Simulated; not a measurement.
# Cd4Hg4F4S4, a composed functional: a self-consistent calculation at fixed positions

Program: an electronic-structure code (development build), plane waves with its own PAW datasets. The cell is disordered. It was generated, and needn't be a real material.

## Input

Lengths are in Å, energies in eV and positions fractional. Keys for the starting density, mixing and convergence are left out.

```yaml
crystal:
  lattice:
    - [6.934322, -0.097454, -0.67603]
    - [0.079684, 7.854034, 1.46775]
    - [-0.933299, 0.520082, 6.819923]
  atoms:
    - { symbol: Cd, position: [0.102059, 0.536214, 0.53012] }
    - { symbol: Cd, position: [0.997029, 0.303395, 0.208159] }
    - { symbol: Cd, position: [0.117569, 0.153356, 0.865967] }
    - { symbol: Cd, position: [0.140144, 0.94056, 0.540872] }
    - { symbol: Hg, position: [0.319858, 0.488305, 0.976039] }
    - { symbol: Hg, position: [0.68714, 0.560219, 0.25492] }
    - { symbol: F, position: [0.432431, 0.680498, 0.665375] }
    - { symbol: F, position: [0.716089, 0.700168, 0.803394] }
    - { symbol: F, position: [0.918139, 0.511895, 0.832225] }
    - { symbol: F, position: [0.983893, 0.912016, 0.167001] }
    - { symbol: Hg, position: [0.501167, 0.15371, 0.282938] }
    - { symbol: Hg, position: [0.358075, 0.789874, 0.275996] }
    - { symbol: S, position: [0.041792, 0.762714, 0.93444] }
    - { symbol: S, position: [0.607112, 0.43072, 0.663287] }
    - { symbol: S, position: [0.692068, 0.090674, 0.713145] }
    - { symbol: S, position: [0.482763, 0.846787, 0.905281] }
kpoints:
  mp_grid: { grid: [3, 3, 3], shift: [0.5, 0.0, 0.0] }
magnetization:
  spin_polarized: false
scf:
  occupations: { method: gaussian, width: 0.083 }
  lower_state_search: "off"
hamiltonian:
  pseudopotentials: { kind: paw }
  xc: { exchange: slater, correlation: vwn5 }
basis:
  ecutwfc: 420
```

## Result

- Free energy: -93208.8120 eV per cell, -5825.5507 eV per atom (its zero depends on the PAW datasets)
- Energy extrapolated to zero smearing: -93208.7984 eV per cell
- Valence electrons: 212
- k-points at the start of the run: 14
- Spin: not polarised

Electrons near each atom are the smooth valence density's integral over a sphere (radii in Å: Cd 1.40, Hg 1.40, F 0.96, S 1.32). The spheres may overlap, only waves up to 11 Å⁻¹ are summed, and the values aren't ionic charges.

| Atom | Electrons |
|---|---|
| Cd 1 | 18.54 |
| Cd 2 | 18.53 |
| Cd 3 | 18.52 |
| Cd 4 | 18.51 |
| Hg 5 | 18.47 |
| Hg 6 | 18.46 |
| F 7 | 6.59 |
| F 8 | 6.53 |
| F 9 | 6.56 |
| F 10 | 6.56 |
| Hg 11 | 18.45 |
| Hg 12 | 18.47 |
| S 13 | 4.85 |
| S 14 | 4.80 |
| S 15 | 4.88 |
| S 16 | 4.88 |

Long-wave Fourier components of the smooth valence density, as its integral over the cell times exp(-iG·r), in electrons:

| h k l | d, Å | Re | Im |
|---|---|---|---|
| 0 1 0 | 7.722 | -19.6 | 7.42 |
| 1 0 0 | 6.773 | 13.0 | -36.5 |
| 0 0 1 | 6.492 | 2.44 | -20.3 |
| 0 1 1 | 5.747 | -15.6 | -14.5 |
| 1 0 -1 | 5.353 | -9.49 | -15.0 |
| 1 1 0 | 5.195 | 6.39 | -31.8 |
| 1 -1 0 | 4.995 | -2.74 | 3.33 |
| 1 -1 -1 | 4.825 | 39.0 | 2.35 |
| 0 1 -1 | 4.440 | -1.75 | -14.7 |
| 1 0 1 | 4.220 | 5.64 | 20.4 |
| 1 1 -1 | 4.070 | 3.58 | -1.11 |
| 1 1 1 | 4.043 | -17.7 | -4.96 |
| 0 2 0 | 3.861 | 14.0 | -16.1 |
| 0 2 1 | 3.770 | -1.70 | 17.9 |

This state isn't known to be the ground state.
